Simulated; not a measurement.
# Nb3CsO10Sr2, r2SCAN: a self-consistent calculation at fixed positions

Program: an electronic-structure code (development build), plane waves with its own PAW datasets. The cell is strained, with displaced atoms. It was generated, and needn't be a real material.

## Input

Lengths are in Å, energies in eV and positions fractional. Keys for the starting density, mixing and convergence are left out.

```yaml
crystal:
  lattice:
    - [3.925933, 0.05498, 0.010572]
    - [0.05498, 3.812754, 0.036943]
    - [0.041701, 0.145724, 15.58846]
  atoms:
    - { symbol: Nb, position: [0.007626, 0.007234, 0.281421] }
    - { symbol: Nb, position: [0.990129, 0.009354, 0.71803] }
    - { symbol: Cs, position: [0.481442, 0.506273, 0.502965] }
    - { symbol: Nb, position: [0.001073, 0.006847, 0.001677] }
    - { symbol: O, position: [0.996542, 0.984763, 0.12625] }
    - { symbol: O, position: [0.028462, 0.97203, 0.869839] }
    - { symbol: O, position: [0.989158, 0.526588, 0.00022] }
    - { symbol: O, position: [0.501544, 0.999294, 0.993128] }
    - { symbol: Sr, position: [0.487705, 0.480397, 0.14937] }
    - { symbol: Sr, position: [0.491721, 0.539035, 0.853512] }
    - { symbol: O, position: [0.999915, 0.969918, 0.395176] }
    - { symbol: O, position: [0.026209, 0.020505, 0.598032] }
    - { symbol: O, position: [0.00162, 0.489991, 0.251031] }
    - { symbol: O, position: [0.485228, 0.996936, 0.263102] }
    - { symbol: O, position: [0.002331, 0.499503, 0.744522] }
    - { symbol: O, position: [0.503683, 0.995656, 0.736194] }
kpoints:
  mp_grid: { grid: [5, 5, 2], shift: [0.5, 0.0, 0.0] }
magnetization:
  spin_polarized: false
scf:
  occupations: { method: fermi_dirac, width: 0.0295 }
  lower_state_search: "off"
hamiltonian:
  pseudopotentials: { kind: paw }
  xc: r2scan
basis:
  ecutwfc: 500
```

## Result

- Free energy: -32194.7785 eV per cell, -2012.1737 eV per atom (its zero depends on the PAW datasets)
- Energy extrapolated to zero smearing: -32194.7785 eV per cell
- Valence electrons: 128
- k-points at the start of the run: 26
- Spin: not polarised

Electrons near each atom are the smooth valence density's integral over a sphere (radii in Å: Nb 1.40, Cs 1.40, O 0.95, Sr 1.40). The spheres may overlap, only waves up to 11 Å⁻¹ are summed, and the values aren't ionic charges.

| Atom | Electrons |
|---|---|
| Nb 1 | 12.37 |
| Nb 2 | 12.08 |
| Cs 3 | 6.70 |
| Nb 4 | 12.33 |
| O 5 | 5.77 |
| O 6 | 5.74 |
| O 7 | 5.90 |
| O 8 | 5.83 |
| Sr 9 | 8.08 |
| Sr 10 | 8.09 |
| O 11 | 5.73 |
| O 12 | 5.66 |
| O 13 | 5.88 |
| O 14 | 5.84 |
| O 15 | 5.86 |
| O 16 | 5.83 |

Long-wave Fourier components of the smooth valence density, as the integral over the cell of the density times exp(-iG·r), in electrons:

| h k l | d, Å | Re | Im |
|---|---|---|---|
| 0 0 1 | 15.586 | 19.8 | 0.09 |
| 0 0 2 | 7.793 | -15.6 | -0.24 |
| 0 0 3 | 5.195 | 11.1 | 1.19 |
| 1 0 0 | 3.925 | 29.1 | -3.02 |
| 0 0 4 | 3.897 | 25.6 | 0.01 |
| 0 1 0 | 3.811 | 28.9 | 2.16 |
| 1 0 1 | 3.810 | 1.47 | -0.04 |
| 1 0 -1 | 3.801 | 2.16 | 1.10 |
| 0 1 1 | 3.718 | -0.63 | 1.80 |
| 0 1 -1 | 3.686 | 1.93 | 1.56 |
| 1 0 2 | 3.512 | -4.38 | -0.47 |
| 1 0 -2 | 3.498 | -5.34 | 0.97 |
| 0 1 2 | 3.450 | -8.36 | 2.01 |
| 0 1 -2 | 3.398 | -0.62 | 0.64 |

This state isn't known to be the ground state.
